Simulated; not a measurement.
# ZnZr3, PBE: a self-consistent calculation at fixed positions

Program: an electronic-structure code (development build), plane waves with its own PAW datasets. The cell is a known structure type with other elements put in, at an estimated volume. It was generated, and needn't be a real material.

## Input

Lengths are in Å, energies in eV and positions fractional. Keys for the starting density, mixing and convergence are left out.

```yaml
crystal:
  lattice:
    - [4.508957, 0.0, 0.0]
    - [0.0, 4.508957, 0.0]
    - [0.0, 0.0, 3.936203]
  atoms:
    - { symbol: Zn, position: [0.0, 0.0, 0.0] }
    - { symbol: Zr, position: [0.5, 0.5, 0.0] }
    - { symbol: Zr, position: [0.0, 0.5, 0.5] }
    - { symbol: Zr, position: [0.5, 0.0, 0.5] }
kpoints:
  mp_grid: { grid: [4, 4, 5], shift: [0.5, 0.5, 0.0] }
magnetization:
  spin_polarized: false
scf:
  occupations: { method: fermi_dirac, width: 0.0551 }
  lower_state_search: "off"
hamiltonian:
  pseudopotentials: { kind: paw }
  xc: pbe
basis:
  ecutwfc: 420
```

## Result

- Free energy: -15870.9296 eV per cell, -3967.7324 eV per atom (its zero depends on the PAW datasets)
- Energy extrapolated to zero smearing: -15870.9086 eV per cell
- Valence electrons: 48
- k-points at the start of the run: 9
- Spin: not polarised

Electrons near each atom are the smooth valence density's integral over a sphere (radii in Å: Zn 1.40, Zr 1.40). The spheres may overlap, only waves up to 11 Å⁻¹ are summed, and the values aren't ionic charges.

| Atom | Electrons |
|---|---|
| Zn 1 | 11.40 |
| Zr 2 | 10.23 |
| Zr 3 | 10.16 |
| Zr 4 | 10.16 |

Long-wave Fourier components of the smooth valence density, as its integral over the cell times exp(-iG·r), in electrons:

| h k l | d, Å | Re | Im |
|---|---|---|---|
| 0 1 0 | 4.509 | 1.55 | 0.00 |
| 1 0 0 | 4.509 | 1.55 | 0.00 |
| 0 0 1 | 3.936 | 1.89 | 0.00 |
| 1 1 0 | 3.188 | 2.45 | 0.00 |
| 1 -1 0 | 3.188 | 2.45 | 0.00 |
| 0 1 1 | 2.965 | 2.58 | 0.00 |
| 0 1 -1 | 2.965 | 2.58 | 0.00 |
| 1 0 1 | 2.965 | 2.58 | 0.00 |
| 1 0 -1 | 2.965 | 2.58 | 0.00 |
| 1 1 1 | 2.478 | 21.1 | 0.00 |
| 1 1 -1 | 2.478 | 21.1 | 0.00 |
| 1 -1 1 | 2.478 | 21.1 | 0.00 |
| 1 -1 -1 | 2.478 | 21.1 | 0.00 |
| 0 2 0 | 2.255 | 18.8 | 0.00 |

This state isn't known to be the ground state.
